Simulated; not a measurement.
# Li2As2S4, PBE with spin-orbit coupling: a self-consistent calculation at fixed positions

Program: an electronic-structure code (development build), plane waves with its own PAW datasets. The cell is a known structure type with other elements put in, at an estimated volume, with no exact symmetry. It was generated, and needn't be a real material.

## Input

Lengths are in Å, energies in eV and positions fractional. Keys for the starting density, mixing and convergence are left out.

```yaml
crystal:
  lattice:
    - [5.23535133, 0.06357807, -0.12763344]
    - [-0.07534822, 5.39767606, -0.04829157]
    - [-0.20753265, -0.31087489, 5.50136183]
  atoms:
    - { symbol: Li, position: [0.274715, 0.748086, 0.127783] }
    - { symbol: Li, position: [0.686828, 0.288127, 0.979966] }
    - { symbol: As, position: [0.189531, 0.266903, 0.477104] }
    - { symbol: As, position: [0.816915, 0.810571, 0.546616] }
    - { symbol: S, position: [0.27524, 0.7016, 0.521308] }
    - { symbol: S, position: [0.763945, 0.275559, 0.5429] }
    - { symbol: S, position: [0.285066, 0.251757, 0.989467] }
    - { symbol: S, position: [0.749122, 0.746482, 0.973453] }
kpoints:
  mp_grid: { grid: [4, 4, 4], shift: [0.5, 0.0, 0.0] }
magnetization:
  noncollinear: true
  spin_orbit: true
scf:
  occupations: { method: fermi_dirac }
hamiltonian:
  pseudopotentials: { kind: paw_fr }
  xc: pbe
basis:
  ecutwfc: 420
```

## Result

- Free energy: -13732.9557 eV per cell, -1716.6195 eV per atom (its zero depends on the PAW datasets)
- Energy extrapolated to zero smearing: -13732.9281 eV per cell
- Valence electrons: 60
- k-points at the start of the run: 32
- Spin: spinor wavefunctions, with every site's spin moment under 0.01 μB

Electrons near each atom are the smooth valence density's integral over a sphere (radii in Å: Li 1.40, As 1.40, S 1.32). The spheres may overlap, only waves up to 11 Å⁻¹ are summed, and the values aren't ionic charges.

| Atom | Electrons |
|---|---|
| Li 1 | 2.78 |
| Li 2 | 2.99 |
| As 3 | 13.82 |
| As 4 | 13.73 |
| S 5 | 5.30 |
| S 6 | 5.30 |
| S 7 | 5.21 |
| S 8 | 5.20 |

Long-wave Fourier components of the smooth valence density, as the integral over the cell of the density times exp(-iG·r), in electrons:

| h k l | d, Å | Re | Im |
|---|---|---|---|
| 0 0 1 | 5.492 | -20.5 | 3.42 |
| 0 1 0 | 5.387 | 0.50 | -0.95 |
| 1 0 0 | 5.227 | 7.24 | -0.26 |
| 0 1 -1 | 3.977 | 0.94 | -0.57 |
| 1 0 -1 | 3.911 | -3.15 | 0.25 |
| 1 -1 0 | 3.762 | 17.9 | 4.39 |
| 1 1 0 | 3.741 | -14.7 | 5.46 |
| 0 1 1 | 3.726 | -4.58 | 1.42 |
| 1 0 1 | 3.673 | -16.9 | 1.86 |
| 1 1 -1 | 3.230 | 11.1 | -2.00 |
| 1 -1 1 | 3.104 | -9.70 | -4.51 |
| 1 -1 -1 | 3.103 | -11.8 | -9.26 |
| 1 1 1 | 2.970 | 6.65 | -4.55 |
| 0 0 2 | 2.746 | 26.7 | -4.29 |

This state isn't known to be the ground state.
